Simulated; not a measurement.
# Tb2S2Tl2, PBE +U: a self-consistent calculation at fixed positions

Program: an electronic-structure code (development build), plane waves with its own PAW datasets. The cell is a known structure type with other elements put in, at an estimated volume. It was generated, and needn't be a real material.

## Input

Lengths are in Å, energies in eV and positions fractional. Keys for the starting density, mixing and convergence are left out.

```yaml
crystal:
  lattice:
    - [4.4594193, 0.0, 0.0]
    - [0.0, 4.4594193, 0.0]
    - [0.0, 0.0, 7.78490051]
  atoms:
    - { symbol: Tb, position: [0.25, 0.25, 0.20055], spin: 6.0 }
    - { symbol: Tb, position: [0.75, 0.75, 0.79945], spin: -6.0 }
    - { symbol: S, position: [0.25, 0.25, 0.635] }
    - { symbol: S, position: [0.75, 0.75, 0.365] }
    - { symbol: Tl, position: [0.75, 0.25, 0.0] }
    - { symbol: Tl, position: [0.25, 0.75, 0.0] }
kpoints:
  mp_grid: { grid: [4, 4, 3], shift: [0.5, 0.5, 0.0] }
magnetization:
  spin_polarized: true
scf:
  occupations: { method: fermi_dirac, width: 0.107 }
hamiltonian:
  pseudopotentials: { kind: paw }
  xc: pbe
  hubbard:
    projectors: all-electron-ortho-atomic
    sites: [{ species: Tb, l: f, u_eff: 2.7 }]
total_charge: -2
basis:
  ecutwfc: 420
```

## Result

- Free energy: -44556.5401 eV per cell, -7426.0900 eV per atom (its zero depends on the PAW datasets)
- Energy extrapolated to zero smearing: -44556.4250 eV per cell
- Valence electrons: 78
- k-points at the start of the run: 24 (the crystal's symmetry wasn't imposed)
- Spin: collinear
- Total spin moment of the cell: about 0.0 μB

Electrons near each atom are the smooth valence density's integral over a sphere (radii in Å: Tb 1.40, S 1.32, Tl 1.40). The spheres may overlap, only waves up to 11 Å⁻¹ are summed, and the values aren't ionic charges. The spin moments are the program's own, from other spheres that don't overlap.

| Atom | Electrons | Spin moment, μB |
|---|---|---|
| Tb 1 | 17.12 | 5.80 |
| Tb 2 | 17.12 | -5.80 |
| S 3 | 5.22 | 0.01 |
| S 4 | 5.22 | -0.01 |
| Tl 5 | 11.88 | 0.00 |
| Tl 6 | 11.88 | 0.00 |

Long-wave Fourier components of the smooth valence density, as its integral over the cell times exp(-iG·r), in electrons:

| h k l | d, Å | Re | Im |
|---|---|---|---|
| 0 0 1 | 7.785 | 26.8 | 0.00 |
| 0 0 2 | 3.893 | -5.53 | 0.00 |
| 0 1 1 | 3.869 | -20.2 | 0.00 |
| 0 1 -1 | 3.869 | 20.2 | 0.00 |
| 1 0 1 | 3.869 | -20.2 | 0.00 |
| 1 0 -1 | 3.869 | 20.2 | 0.00 |
| 1 1 0 | 3.153 | -15.2 | 0.00 |
| 1 -1 0 | 3.153 | 15.2 | 0.00 |
| 0 1 2 | 2.933 | -18.4 | 0.00 |
| 0 1 -2 | 2.933 | 18.4 | 0.00 |
| 1 0 2 | 2.933 | -18.4 | 0.00 |
| 1 0 -2 | 2.933 | 18.4 | 0.00 |
| 1 1 1 | 2.923 | 9.73 | 0.00 |
| 1 1 -1 | 2.923 | 9.71 | 0.00 |

This state isn't known to be the ground state. An open f shell has many self-consistent states, and a run often ends in a higher one.
